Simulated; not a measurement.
# Cs2Sb8, r2SCAN: a self-consistent calculation at fixed positions

Program: an electronic-structure code (development build), plane waves with its own PAW datasets. The cell is a known structure type with other elements put in, then strained and with its atoms displaced. It was generated, and needn't be a real material.

## Input

Lengths are in Å, energies in eV and positions fractional. Keys for the starting density, mixing and convergence are left out.

```yaml
crystal:
  lattice:
    - [6.333939, 0.087917, -0.212029]
    - [0.086583, 6.238182, -0.058351]
    - [1.210762, -0.063922, 8.503817]
  atoms:
    - { symbol: Cs, position: [0.997331, 0.00381, 0.000293] }
    - { symbol: Cs, position: [0.998085, 0.500529, 0.503216] }
    - { symbol: Sb, position: [0.259285, 0.296175, 0.744929] }
    - { symbol: Sb, position: [0.741023, 0.795991, 0.75164] }
    - { symbol: Sb, position: [0.740423, 0.703671, 0.245935] }
    - { symbol: Sb, position: [0.249181, 0.209282, 0.250512] }
    - { symbol: Sb, position: [0.401965, 0.897494, 0.405028] }
    - { symbol: Sb, position: [0.602481, 0.390256, 0.099291] }
    - { symbol: Sb, position: [0.599097, 0.100756, 0.59937] }
    - { symbol: Sb, position: [0.397858, 0.608618, 0.897852] }
kpoints:
  mp_grid: { grid: [3, 3, 2], shift: [0.0, 0.5, 0.0] }
magnetization:
  spin_polarized: false
scf:
  occupations: { method: fermi_dirac, width: 0.0474 }
  lower_state_search: "off"
hamiltonian:
  pseudopotentials: { kind: paw }
  xc: r2scan
basis:
  ecutwfc: 500
```

## Result

- Free energy: -63358.9576 eV per cell, -6335.8958 eV per atom (its zero depends on the PAW datasets)
- Energy extrapolated to zero smearing: -63358.9309 eV per cell
- Valence electrons: 138
- k-points at the start of the run: 10
- Spin: not polarised

Electrons near each atom are the smooth valence density's integral over a sphere (radii in Å: Cs 1.40, Sb 1.40). The spheres may overlap, only waves up to 11 Å⁻¹ are summed, and the values aren't ionic charges.

| Atom | Electrons |
|---|---|
| Cs 1 | 6.82 |
| Cs 2 | 6.82 |
| Sb 3 | 13.35 |
| Sb 4 | 13.35 |
| Sb 5 | 13.34 |
| Sb 6 | 13.29 |
| Sb 7 | 13.37 |
| Sb 8 | 13.32 |
| Sb 9 | 13.42 |
| Sb 10 | 13.32 |

Long-wave Fourier components of the smooth valence density, as its integral over the cell times exp(-iG·r), in electrons:

| h k l | d, Å | Re | Im |
|---|---|---|---|
| 0 0 1 | 8.539 | -0.34 | 0.65 |
| 1 0 0 | 6.298 | -30.6 | 0.27 |
| 0 1 0 | 6.236 | 0.30 | -0.21 |
| 1 0 1 | 5.353 | 1.06 | 0.08 |
| 0 1 -1 | 5.079 | -18.2 | -0.04 |
| 0 1 1 | 4.993 | -19.9 | 0.71 |
| 1 0 -1 | 4.826 | 0.03 | 1.96 |
| 1 1 0 | 4.499 | -28.2 | -0.38 |
| 1 -1 0 | 4.367 | 26.7 | 1.34 |
| 0 0 2 | 4.269 | -20.4 | -1.30 |
| 1 1 1 | 4.090 | 8.42 | -0.08 |
| 1 -1 1 | 4.033 | 7.80 | -0.68 |
| 1 1 -1 | 3.879 | 55.1 | 0.17 |
| 1 -1 -1 | 3.757 | 52.5 | 0.40 |

This state isn't known to be the ground state.
